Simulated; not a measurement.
# Si2ThOs2, r2SCAN with spin-orbit coupling: a self-consistent calculation at fixed positions

Program: an electronic-structure code (development build), plane waves with its own PAW datasets. The cell matches entry 1538228 of the Crystallography Open Database, at 1.044 times its volume per atom.

## Input

Lengths are in Å, energies in eV and positions fractional. Keys for the starting density, mixing and convergence are left out.

```yaml
crystal:
  lattice:
    - [0.0, 4.250422, 0.0]
    - [4.250422, 0.0, 0.0]
    - [2.125211, 2.125211, -4.976089]
  atoms:
    - { symbol: Si, position: [0.375, 0.375, 0.25] }
    - { symbol: Si, position: [0.625, 0.625, 0.75] }
    - { symbol: Th, position: [0.0, 0.0, 0.0] }
    - { symbol: Os, position: [0.75, 0.25, 0.5] }
    - { symbol: Os, position: [0.25, 0.75, 0.5] }
kpoints:
  mp_grid: { grid: [5, 5, 4], shift: [0.0, 0.0, 0.5] }
magnetization:
  noncollinear: true
  spin_orbit: true
scf:
  occupations: { method: gaussian, width: 0.0163 }
hamiltonian:
  pseudopotentials: { kind: paw_fr }
  xc: r2scan
basis:
  ecutwfc: 500
```

## Result

- Free energy: -37240.9948 eV per cell, -7448.1990 eV per atom (its zero depends on the PAW datasets)
- Energy extrapolated to zero smearing: -37240.9943 eV per cell
- Valence electrons: 52
- k-points at the start of the run: 30
- Spin: spinor wavefunctions, with every site's spin moment under 0.01 μB

Electrons near each atom are the smooth valence density's integral over a sphere (radii in Å: Si 1.40, Th 1.40, Os 1.40). The spheres may overlap, only waves up to 11 Å⁻¹ are summed, and the values aren't ionic charges.

| Atom | Electrons |
|---|---|
| Si 1 | 3.91 |
| Si 2 | 3.91 |
| Th 3 | 8.47 |
| Os 4 | 15.03 |
| Os 5 | 15.03 |

Long-wave Fourier components of the smooth valence density, as its integral over the cell times exp(-iG·r), in electrons:

| h k l | d, Å | Re | Im |
|---|---|---|---|
| 0 0 1 | 4.976 | -18.2 | 0.00 |
| 0 1 0 | 3.909 | 3.20 | 0.00 |
| 0 1 1 | 3.909 | 3.20 | 0.00 |
| 1 0 0 | 3.909 | 3.20 | 0.00 |
| 1 0 1 | 3.909 | 3.20 | 0.00 |
| 1 1 1 | 3.006 | -12.4 | 0.00 |
| 1 -1 0 | 3.006 | -12.4 | 0.00 |
| 0 1 2 | 2.615 | 3.67 | 0.00 |
| 0 1 -1 | 2.615 | 3.67 | 0.00 |
| 1 0 2 | 2.615 | 3.67 | 0.00 |
| 1 0 -1 | 2.615 | 3.67 | 0.00 |
| 1 1 0 | 2.573 | 17.8 | 0.00 |
| 1 1 2 | 2.573 | 17.8 | 0.00 |
| 1 -1 1 | 2.573 | 17.8 | 0.00 |

This state isn't known to be the ground state.
